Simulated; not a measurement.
# Ba4Cd4As6, PBE: a self-consistent calculation at fixed positions

Program: an electronic-structure code (development build), plane waves with its own PAW datasets. The cell is a slab in vacuum. It was generated, and needn't be a real material.

## Input

Lengths are in Å, energies in eV and positions fractional. Keys for the starting density, mixing and convergence are left out.

```yaml
crystal:
  lattice:
    - [4.570025, 0.0, 0.0]
    - [-2.208471, 8.712945, 0.0]
    - [0.0, 0.0, 22.947699]
  atoms:
    - { symbol: Ba, position: [0.630077, 0.754365, 0.340777] }
    - { symbol: Ba, position: [0.788816, 0.124326, 0.044106] }
    - { symbol: Ba, position: [0.553691, 0.687568, 0.162744] }
    - { symbol: Ba, position: [0.790188, 0.226101, 0.209727] }
    - { symbol: Cd, position: [0.10996, 0.779603, 0.055207] }
    - { symbol: Cd, position: [0.314467, 0.137194, 0.330426] }
    - { symbol: Cd, position: [0.425209, 0.47256, 0.033223] }
    - { symbol: Cd, position: [0.950999, 0.414042, 0.344081] }
    - { symbol: As, position: [0.230153, 0.990811, 0.129301] }
    - { symbol: As, position: [0.16783, 0.908971, 0.242551] }
    - { symbol: As, position: [0.400083, 0.450783, 0.27073] }
    - { symbol: As, position: [0.927275, 0.462556, 0.096314] }
    - { symbol: As, position: [0.824661, 0.11923, 0.394264] }
    - { symbol: As, position: [0.070379, 0.653552, 0.434214] }
kpoints:
  mp_grid: { grid: [4, 2, 1], shift: [0.0, 0.5, 0.0] }
magnetization:
  spin_polarized: false
scf:
  occupations: { method: methfessel_paxton, width: 0.0293 }
  lower_state_search: "off"
hamiltonian:
  pseudopotentials: { kind: paw }
  xc: pbe
basis:
  ecutwfc: 420
```

## Result

- Free energy: -85956.7636 eV per cell, -6139.7688 eV per atom (its zero depends on the PAW datasets)
- Energy extrapolated to zero smearing: -85956.7637 eV per cell
- Valence electrons: 210
- k-points at the start of the run: 4
- Spin: not polarised

Electrons near each atom are the smooth valence density's integral over a sphere (radii in Å: Ba 1.40, Cd 1.40, As 1.40). The spheres may overlap, only waves up to 11 Å⁻¹ are summed, and the values aren't ionic charges.

| Atom | Electrons |
|---|---|
| Ba 1 | 7.39 |
| Ba 2 | 7.38 |
| Ba 3 | 7.38 |
| Ba 4 | 7.37 |
| Cd 5 | 18.75 |
| Cd 6 | 18.72 |
| Cd 7 | 18.68 |
| Cd 8 | 18.71 |
| As 9 | 14.06 |
| As 10 | 13.89 |
| As 11 | 14.05 |
| As 12 | 14.05 |
| As 13 | 13.82 |
| As 14 | 13.67 |

Long-wave Fourier components of the smooth valence density, as its integral over the cell times exp(-iG·r), in electrons:

| h k l | d, Å | Re | Im |
|---|---|---|---|
| 0 0 1 | 22.948 | 24.8 | -137 |
| 0 0 2 | 11.474 | -4.10 | 3.99 |
| 0 1 0 | 8.713 | -13.8 | -3.72 |
| 0 1 1 | 8.146 | -17.8 | 15.1 |
| 0 1 -1 | 8.146 | 2.43 | 13.2 |
| 0 0 3 | 7.649 | 51.5 | -53.4 |
| 0 1 2 | 6.939 | 7.09 | 16.8 |
| 0 1 -2 | 6.939 | -40.3 | 20.1 |
| 0 1 3 | 5.748 | -6.28 | -13.7 |
| 0 1 -3 | 5.748 | -28.3 | -33.3 |
| 0 0 4 | 5.737 | -18.4 | -51.0 |
| 0 1 4 | 4.792 | -26.0 | 30.7 |
| 0 1 -4 | 4.792 | 1.46 | -6.87 |
| 0 0 5 | 4.590 | -6.28 | -19.8 |

This state isn't known to be the ground state.
